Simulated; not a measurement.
# Cr2O2Br2, r2SCAN +U: a self-consistent calculation at fixed positions

Program: an electronic-structure code (development build), plane waves with its own PAW datasets. The cell is strained, with displaced atoms. It was generated, and needn't be a real material.

## Input

Lengths are in Å, energies in eV and positions fractional. Keys for the starting density, mixing and convergence are left out.

```yaml
crystal:
  lattice:
    - [3.881774, -0.000916, -0.029508]
    - [-0.000766, 3.216286, -0.021566]
    - [-0.06386, -0.055783, 8.557333]
  atoms:
    - { symbol: Cr, position: [0.25885, 0.259218, 0.099862] }
    - { symbol: Cr, position: [0.753478, 0.755744, 0.89921] }
    - { symbol: O, position: [0.256812, 0.751706, 0.962761] }
    - { symbol: O, position: [0.769938, 0.267783, 0.030929] }
    - { symbol: Br, position: [0.239321, 0.757258, 0.324064] }
    - { symbol: Br, position: [0.763031, 0.259026, 0.682391] }
kpoints:
  mp_grid: { grid: [5, 6, 2], shift: [0.0, 0.0, 0.5] }
magnetization:
  spin_polarized: true
scf:
  occupations: { method: fermi_dirac }
hamiltonian:
  pseudopotentials: { kind: paw }
  xc: r2scan
  hubbard:
    projectors: all-electron-ortho-atomic
    sites: [{ species: Cr, l: d, u_eff: 6.43 }]
basis:
  ecutwfc: 500
```

## Result

- Free energy: -13486.8025 eV per cell, -2247.8004 eV per atom (its zero depends on the PAW datasets)
- Energy extrapolated to zero smearing: -13486.8025 eV per cell
- Valence electrons: 54
- k-points at the start of the run: 30
- Spin: collinear
- Total spin moment of the cell: about 6.0 μB

Electrons near each atom are the smooth valence density's integral over a sphere (radii in Å: Cr 1.40, O 0.95, Br 1.40). The spheres may overlap, only waves up to 11 Å⁻¹ are summed, and the values aren't ionic charges. The spin moments are the program's own, from other spheres that don't overlap.

| Atom | Electrons | Spin moment, μB |
|---|---|---|
| Cr 1 | 13.59 | 2.61 |
| Cr 2 | 13.73 | 2.55 |
| O 3 | 5.84 | -0.10 |
| O 4 | 5.85 | -0.09 |
| Br 5 | 6.18 | -0.09 |
| Br 6 | 6.22 | -0.07 |

Long-wave Fourier components of the smooth valence density, as its integral over the cell times exp(-iG·r), in electrons:

| h k l | d, Å | Re | Im |
|---|---|---|---|
| 0 0 1 | 8.556 | 27.0 | 0.40 |
| 0 0 2 | 4.278 | 10.5 | 0.67 |
| 1 0 0 | 3.881 | 0.68 | -0.02 |
| 1 0 -1 | 3.555 | 16.4 | -0.22 |
| 1 0 1 | 3.515 | -16.5 | 0.46 |
| 0 1 0 | 3.216 | -0.74 | 0.04 |
| 0 1 -1 | 3.024 | 6.88 | -0.49 |
| 0 1 1 | 2.997 | -8.11 | 0.21 |
| 1 0 -2 | 2.896 | 9.45 | -0.48 |
| 1 0 2 | 2.853 | -9.50 | 0.20 |
| 0 0 3 | 2.852 | 6.49 | 0.06 |
| 0 1 -2 | 2.587 | 22.0 | -1.18 |
| 0 1 2 | 2.554 | -22.5 | 1.01 |
| 1 -1 0 | 2.477 | 4.62 | 0.16 |

This state isn't known to be the ground state.
